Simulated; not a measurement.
# GdPd2Rh, r2SCAN: a self-consistent calculation at fixed positions

Program: an electronic-structure code (development build), plane waves with its own PAW datasets. The cell is a known structure type with other elements put in, at an estimated volume. It was generated, and needn't be a real material.

## Input

Lengths are in Å, energies in eV and positions fractional. Keys for the starting density, mixing and convergence are left out.

```yaml
crystal:
  lattice:
    - [3.466327, 0.0, 0.0]
    - [-1.733163, 3.00193, 0.0]
    - [0.0, -2.001283, 5.792877]
  atoms:
    - { symbol: Gd, position: [0.0, 0.0, 0.0] }
    - { symbol: Pd, position: [0.234, 0.468, 0.702] }
    - { symbol: Pd, position: [0.766, 0.532, 0.298] }
    - { symbol: Rh, position: [0.5, 0.0, 0.5] }
kpoints:
  mp_grid: { grid: [6, 6, 3], shift: [0.0, 0.0, 0.5] }
magnetization:
  spin_polarized: false
scf:
  occupations: { method: fermi_dirac }
  lower_state_search: standard
hamiltonian:
  pseudopotentials: { kind: paw }
  xc: r2scan
basis:
  ecutwfc: 500
```

## Result

- Free energy: -29721.9609 eV per cell, -7430.4902 eV per atom (its zero depends on the PAW datasets)
- Energy extrapolated to zero smearing: -29721.8646 eV per cell
- Valence electrons: 71
- k-points at the start of the run: 34
- Spin: not polarised

Electrons near each atom are the smooth valence density's integral over a sphere (radii in Å: Gd 1.40, Pd 1.40, Rh 1.40). The spheres may overlap, only waves up to 11 Å⁻¹ are summed, and the values aren't ionic charges.

| Atom | Electrons |
|---|---|
| Gd 1 | 16.33 |
| Pd 2 | 18.09 |
| Pd 3 | 18.09 |
| Rh 4 | 17.26 |

Long-wave Fourier components of the smooth valence density, as its integral over the cell times exp(-iG·r), in electrons:

| h k l | d, Å | Re | Im |
|---|---|---|---|
| 0 0 1 | 5.793 | -9.11 | 0.00 |
| 1 0 0 | 2.958 | 2.09 | 0.00 |
| 0 1 -1 | 2.958 | 2.09 | 0.00 |
| 1 -1 0 | 2.958 | 2.09 | 0.00 |
| 0 0 2 | 2.896 | 1.92 | 0.00 |
| 1 0 -1 | 2.837 | -1.56 | 0.00 |
| 1 -1 1 | 2.837 | -1.56 | 0.00 |
| 0 1 0 | 2.837 | -1.56 | 0.00 |
| 0 1 -2 | 2.470 | 35.6 | 0.00 |
| 1 0 1 | 2.470 | 35.6 | 0.00 |
| 1 -1 -1 | 2.470 | 35.6 | 0.00 |
| 1 0 -2 | 2.272 | 8.27 | 0.00 |
| 1 -1 2 | 2.272 | 8.27 | 0.00 |
| 0 1 1 | 2.272 | 8.27 | 0.00 |

This state isn't known to be the ground state.
